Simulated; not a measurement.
# SnSe4CuCd, a composed functional: a self-consistent calculation at fixed positions

Program: an electronic-structure code (development build), plane waves with its own PAW datasets. The cell is a crystal's, with a point defect. It was generated, and needn't be a real material.

## Input

Lengths are in Å, energies in eV and positions fractional. Keys for the starting density, mixing and convergence are left out.

```yaml
crystal:
  lattice:
    - [-0.150001, 5.516275, -0.021893]
    - [5.832587, -0.150001, -0.052384]
    - [2.893499, 2.704956, -6.003755]
  atoms:
    - { symbol: Sn, position: [0.542994, 0.53359, 0.963697] }
    - { symbol: Se, position: [0.641066, 0.608754, 0.308475] }
    - { symbol: Se, position: [0.342938, 0.854315, 0.746828] }
    - { symbol: Se, position: [0.108263, 0.114241, 0.26058] }
    - { symbol: Se, position: [0.846411, 0.354642, 0.785054] }
    - { symbol: Cu, position: [0.715931, 0.238077, 0.5443] }
    - { symbol: Cd, position: [0.02207, 0.012853, 0.006631] }
kpoints:
  mp_grid: { grid: [4, 4, 3], shift: [0.0, 0.0, 0.0] }
magnetization:
  spin_polarized: false
scf:
  occupations: { method: fermi_dirac, width: 0.0477 }
  lower_state_search: "off"
hamiltonian:
  pseudopotentials: { kind: paw }
  xc: { exchange: r2scan, correlation: pbe }
basis:
  ecutwfc: 500
```

## Result

- Free energy: -42848.1165 eV per cell, -6121.1595 eV per atom (its zero depends on the PAW datasets)
- Energy extrapolated to zero smearing: -42848.0959 eV per cell
- Valence electrons: 117
- k-points at the start of the run: 26
- Spin: not polarised

Electrons near each atom are the smooth valence density's integral over a sphere (radii in Å: Sn 1.40, Se 1.40, Cu 1.40, Cd 1.40). The spheres may overlap, only waves up to 11 Å⁻¹ are summed, and the values aren't ionic charges.

| Atom | Electrons |
|---|---|
| Sn 1 | 12.24 |
| Se 2 | 14.98 |
| Se 3 | 15.08 |
| Se 4 | 15.08 |
| Se 5 | 15.33 |
| Cu 6 | 18.46 |
| Cd 7 | 19.01 |

Long-wave Fourier components of the smooth valence density, as its integral over the cell times exp(-iG·r), in electrons:

| h k l | d, Å | Re | Im |
|---|---|---|---|
| 0 0 1 | 5.966 | 8.98 | 7.20 |
| 0 1 1 | 5.273 | 9.28 | 9.07 |
| 0 1 0 | 5.198 | 7.10 | -16.5 |
| 1 0 1 | 5.019 | 10.6 | -22.6 |
| 1 0 0 | 4.987 | 4.82 | 18.9 |
| 1 -1 0 | 4.114 | 9.23 | -7.47 |
| 1 1 1 | 3.901 | 8.32 | 1.94 |
| 1 -1 -1 | 3.397 | 30.1 | 49.8 |
| 1 -1 1 | 3.376 | 30.7 | -46.9 |
| 0 1 2 | 3.313 | -3.55 | -24.7 |
| 1 1 2 | 3.292 | 41.5 | 33.9 |
| 0 1 -1 | 3.257 | 3.15 | 13.1 |
| 1 1 0 | 3.239 | 44.9 | -47.1 |
| 1 0 2 | 3.238 | -1.93 | 10.3 |

This state isn't known to be the ground state.
